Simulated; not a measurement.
# Ge2Hf2O8, PBE: a self-consistent calculation at fixed positions

Program: an electronic-structure code (development build), plane waves with its own PAW datasets. The cell is strained, with displaced atoms. It was generated, and needn't be a real material.

## Input

Lengths are in Å, energies in eV and positions fractional. Keys for the starting density, mixing and convergence are left out.

```yaml
crystal:
  lattice:
    - [-0.015036, 4.961544, -0.000619]
    - [4.982193, -0.015036, 0.005422]
    - [2.477726, 2.473922, -5.364667]
  atoms:
    - { symbol: Ge, position: [0.035143, 0.946034, 0.021486] }
    - { symbol: Ge, position: [0.744612, 0.228797, 0.514002] }
    - { symbol: Hf, position: [0.487218, 0.496206, 0.019414] }
    - { symbol: Hf, position: [0.249204, 0.808657, 0.480178] }
    - { symbol: O, position: [0.286068, 0.358213, 0.818019] }
    - { symbol: O, position: [0.099367, 0.176578, 0.320741] }
    - { symbol: O, position: [0.928996, 0.83409, 0.803343] }
    - { symbol: O, position: [0.564767, 0.528887, 0.354107] }
    - { symbol: O, position: [0.511741, 0.913036, 0.66535] }
    - { symbol: O, position: [0.649497, 0.070919, 0.153122] }
    - { symbol: O, position: [0.846559, 0.443179, 0.635938] }
    - { symbol: O, position: [0.209323, 0.708876, 0.140194] }
kpoints:
  mp_grid: { grid: [4, 4, 4], shift: [0.5, 0.5, 0.0] }
magnetization:
  spin_polarized: false
scf:
  occupations: { method: fermi_dirac }
  lower_state_search: "off"
hamiltonian:
  pseudopotentials: { kind: paw }
  xc: pbe
basis:
  ecutwfc: 420
```

## Result

- Free energy: -44578.6958 eV per cell, -3714.8913 eV per atom (its zero depends on the PAW datasets)
- Energy extrapolated to zero smearing: -44578.6958 eV per cell
- Valence electrons: 128
- k-points at the start of the run: 32
- Spin: not polarised

Electrons near each atom are the smooth valence density's integral over a sphere (radii in Å: Ge 1.40, Hf 1.40, O 0.95). The spheres may overlap, only waves up to 11 Å⁻¹ are summed, and the values aren't ionic charges.

| Atom | Electrons |
|---|---|
| Ge 1 | 14.22 |
| Ge 2 | 15.03 |
| Hf 3 | 24.24 |
| Hf 4 | 24.04 |
| O 5 | 5.63 |
| O 6 | 5.85 |
| O 7 | 5.73 |
| O 8 | 5.70 |
| O 9 | 5.88 |
| O 10 | 5.70 |
| O 11 | 5.77 |
| O 12 | 6.06 |

Long-wave Fourier components of the smooth valence density, as the integral over the cell of the density times exp(-iG·r), in electrons:

| h k l | d, Å | Re | Im |
|---|---|---|---|
| 0 0 1 | 5.367 | -1.49 | -4.86 |
| 0 1 0 | 4.523 | -1.96 | 12.0 |
| 0 1 1 | 4.515 | -13.9 | -3.01 |
| 1 0 1 | 4.504 | -14.4 | 4.02 |
| 1 0 0 | 4.503 | -11.3 | -13.8 |
| 1 -1 0 | 3.526 | 0.08 | -7.26 |
| 1 1 1 | 3.505 | -0.80 | 6.57 |
| 1 -1 1 | 2.949 | 49.3 | 1.45 |
| 1 -1 -1 | 2.945 | 45.8 | 3.74 |
| 1 1 0 | 2.937 | 49.9 | -0.40 |
| 1 1 2 | 2.933 | 55.6 | -5.83 |
| 0 1 -1 | 2.909 | -12.4 | -0.56 |
| 0 1 2 | 2.903 | -2.73 | 7.18 |
| 1 0 2 | 2.902 | 1.30 | -4.10 |

This state isn't known to be the ground state.
